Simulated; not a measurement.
# O8Be6Te2, PBE: a self-consistent calculation at fixed positions

Program: an electronic-structure code (development build), plane waves with its own PAW datasets. The cell is a known structure type with other elements put in, at an estimated volume. It was generated, and needn't be a real material.

## Input

Lengths are in Å, energies in eV and positions fractional. Keys for the starting density, mixing and convergence are left out.

```yaml
crystal:
  lattice:
    - [4.559657, 0.0, 0.0]
    - [-2.279829, 3.94878, 0.0]
    - [0.0, 0.0, 8.859194]
  atoms:
    - { symbol: O, position: [0.66667, 0.33333, 0.25] }
    - { symbol: O, position: [0.33333, 0.66667, 0.75] }
    - { symbol: Be, position: [0.0, 0.0, 0.0] }
    - { symbol: Be, position: [0.0, 0.0, 0.5] }
    - { symbol: O, position: [0.66629, 0.0, 0.0] }
    - { symbol: O, position: [0.33371, 0.33371, 0.5] }
    - { symbol: O, position: [0.0, 0.66629, 0.0] }
    - { symbol: O, position: [0.66629, 0.0, 0.5] }
    - { symbol: O, position: [0.33371, 0.33371, 0.0] }
    - { symbol: O, position: [0.0, 0.66629, 0.5] }
    - { symbol: Te, position: [0.33333, 0.66667, 0.25] }
    - { symbol: Te, position: [0.66667, 0.33333, 0.75] }
    - { symbol: Be, position: [0.33333, 0.66667, 0.57075] }
    - { symbol: Be, position: [0.33334, 0.66667, 0.92925] }
    - { symbol: Be, position: [0.66667, 0.33333, 0.07075] }
    - { symbol: Be, position: [0.66667, 0.33334, 0.42925] }
kpoints:
  mp_grid: { grid: [5, 5, 2], shift: [0.0, 0.0, 0.5] }
magnetization:
  spin_polarized: false
scf:
  occupations: { method: fermi_dirac }
  lower_state_search: "off"
hamiltonian:
  pseudopotentials: { kind: paw }
  xc: pbe
basis:
  ecutwfc: 420
```

## Result

- Free energy: -19065.0148 eV per cell, -1191.5634 eV per atom (its zero depends on the PAW datasets)
- Energy extrapolated to zero smearing: -19064.9836 eV per cell
- Valence electrons: 92
- k-points at the start of the run: 5
- Spin: not polarised

Electrons near each atom are the smooth valence density's integral over a sphere (radii in Å: O 0.95, Be 1.31, Te 1.40). The spheres may overlap, only waves up to 11 Å⁻¹ are summed, and the values aren't ionic charges.

| Atom | Electrons |
|---|---|
| O 1 | 5.72 |
| O 2 | 5.72 |
| Be 3 | 5.04 |
| Be 4 | 5.04 |
| O 5 | 5.86 |
| O 6 | 5.86 |
| O 7 | 5.86 |
| O 8 | 5.86 |
| O 9 | 5.86 |
| O 10 | 5.86 |
| Te 11 | 13.78 |
| Te 12 | 13.78 |
| Be 13 | 4.67 |
| Be 14 | 4.67 |
| Be 15 | 4.67 |
| Be 16 | 4.67 |

Long-wave Fourier components of the smooth valence density, as its integral over the cell times exp(-iG·r), in electrons:

| h k l | d, Å | Re | Im |
|---|---|---|---|
| 0 0 2 | 4.430 | 1.96 | 0.00 |
| 0 1 0 | 3.949 | -16.5 | 0.00 |
| 1 0 0 | 3.949 | -16.5 | 0.00 |
| 1 -1 0 | 3.949 | -16.5 | 0.00 |
| 0 1 1 | 3.607 | 8.70 | 0.00 |
| 0 1 -1 | 3.607 | -8.70 | 0.00 |
| 1 0 1 | 3.607 | -8.70 | 0.00 |
| 1 0 -1 | 3.607 | 8.70 | 0.00 |
| 1 -1 1 | 3.607 | 8.70 | 0.00 |
| 1 -1 -1 | 3.607 | -8.70 | 0.00 |
| 0 1 2 | 2.948 | 14.0 | 0.00 |
| 0 1 -2 | 2.948 | 14.0 | 0.00 |
| 1 0 2 | 2.948 | 14.0 | 0.00 |
| 1 0 -2 | 2.948 | 14.0 | 0.00 |

This state isn't known to be the ground state.
